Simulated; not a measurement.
# Mn2Ge2O6, PBEsol with spin-orbit coupling: a self-consistent calculation at fixed positions

Program: an electronic-structure code (development build), plane waves with its own PAW datasets. The cell is strained, with displaced atoms. It was generated, and needn't be a real material.

## Input

Lengths are in Å, energies in eV and positions fractional. Keys for the starting density, mixing and convergence are left out.

```yaml
crystal:
  lattice:
    - [5.174578, -0.147956, -0.091175]
    - [-2.715423, 4.519351, 0.097622]
    - [-2.71681, 1.612976, 4.806295]
  atoms:
    - { symbol: Mn, position: [0.392429, 0.616831, 0.115854] }
    - { symbol: Mn, position: [0.664974, 0.388048, 0.90527] }
    - { symbol: Ge, position: [0.133409, 0.860334, 0.458758] }
    - { symbol: Ge, position: [0.779911, 0.114332, 0.520529] }
    - { symbol: O, position: [0.546785, 0.769295, 0.740787] }
    - { symbol: O, position: [0.185207, 0.992635, 0.712587] }
    - { symbol: O, position: [0.971342, 0.487605, 0.711631] }
    - { symbol: O, position: [0.442937, 0.193122, 0.285182] }
    - { symbol: O, position: [0.86047, 0.987716, 0.21646] }
    - { symbol: O, position: [0.013008, 0.568205, 0.284887] }
kpoints:
  mp_grid: { grid: [4, 4, 4], shift: [0.5, 0.0, 0.5] }
magnetization:
  noncollinear: true
  spin_orbit: true
scf:
  occupations: { method: fermi_dirac }
hamiltonian:
  pseudopotentials: { kind: paw_fr }
  xc: pbesol
basis:
  ecutwfc: 420
```

## Result

- Free energy: -19600.8794 eV per cell, -1960.0879 eV per atom (its zero depends on the PAW datasets)
- Energy extrapolated to zero smearing: -19600.6339 eV per cell
- Valence electrons: 94
- k-points at the start of the run: 32
- Spin: spinor wavefunctions, with every site's spin moment under 0.01 μB

Electrons near each atom are the smooth valence density's integral over a sphere (radii in Å: Mn 1.40, Ge 1.40, O 0.95). The spheres may overlap, only waves up to 11 Å⁻¹ are summed, and the values aren't ionic charges.

| Atom | Electrons |
|---|---|
| Mn 1 | 14.12 |
| Mn 2 | 14.19 |
| Ge 3 | 15.84 |
| Ge 4 | 14.08 |
| O 5 | 5.71 |
| O 6 | 5.68 |
| O 7 | 5.67 |
| O 8 | 5.84 |
| O 9 | 5.84 |
| O 10 | 5.62 |

Long-wave Fourier components of the smooth valence density, as its integral over the cell times exp(-iG·r), in electrons:

| h k l | d, Å | Re | Im |
|---|---|---|---|
| 0 0 1 | 4.740 | -6.82 | -2.72 |
| 1 -1 -1 | 4.414 | 1.82 | 7.40 |
| 0 1 0 | 4.211 | 0.08 | 4.23 |
| 1 0 0 | 4.146 | -0.16 | 4.88 |
| 0 1 1 | 3.804 | -21.1 | -2.42 |
| 1 -1 0 | 3.778 | -10.5 | -4.70 |
| 1 0 -1 | 3.747 | -11.2 | 2.58 |
| 1 -1 -2 | 2.868 | -31.3 | 3.81 |
| 0 1 -1 | 2.745 | -27.1 | 0.51 |
| 1 0 1 | 2.730 | -26.3 | 1.54 |
| 1 -2 -1 | 2.633 | 25.6 | 0.79 |
| 2 -1 -1 | 2.583 | 22.9 | 5.73 |
| 1 1 0 | 2.507 | 25.8 | 2.06 |
| 0 1 2 | 2.419 | 13.5 | -4.39 |

A later search on this cell and these settings reached a lower state, so the state above isn't the ground state.
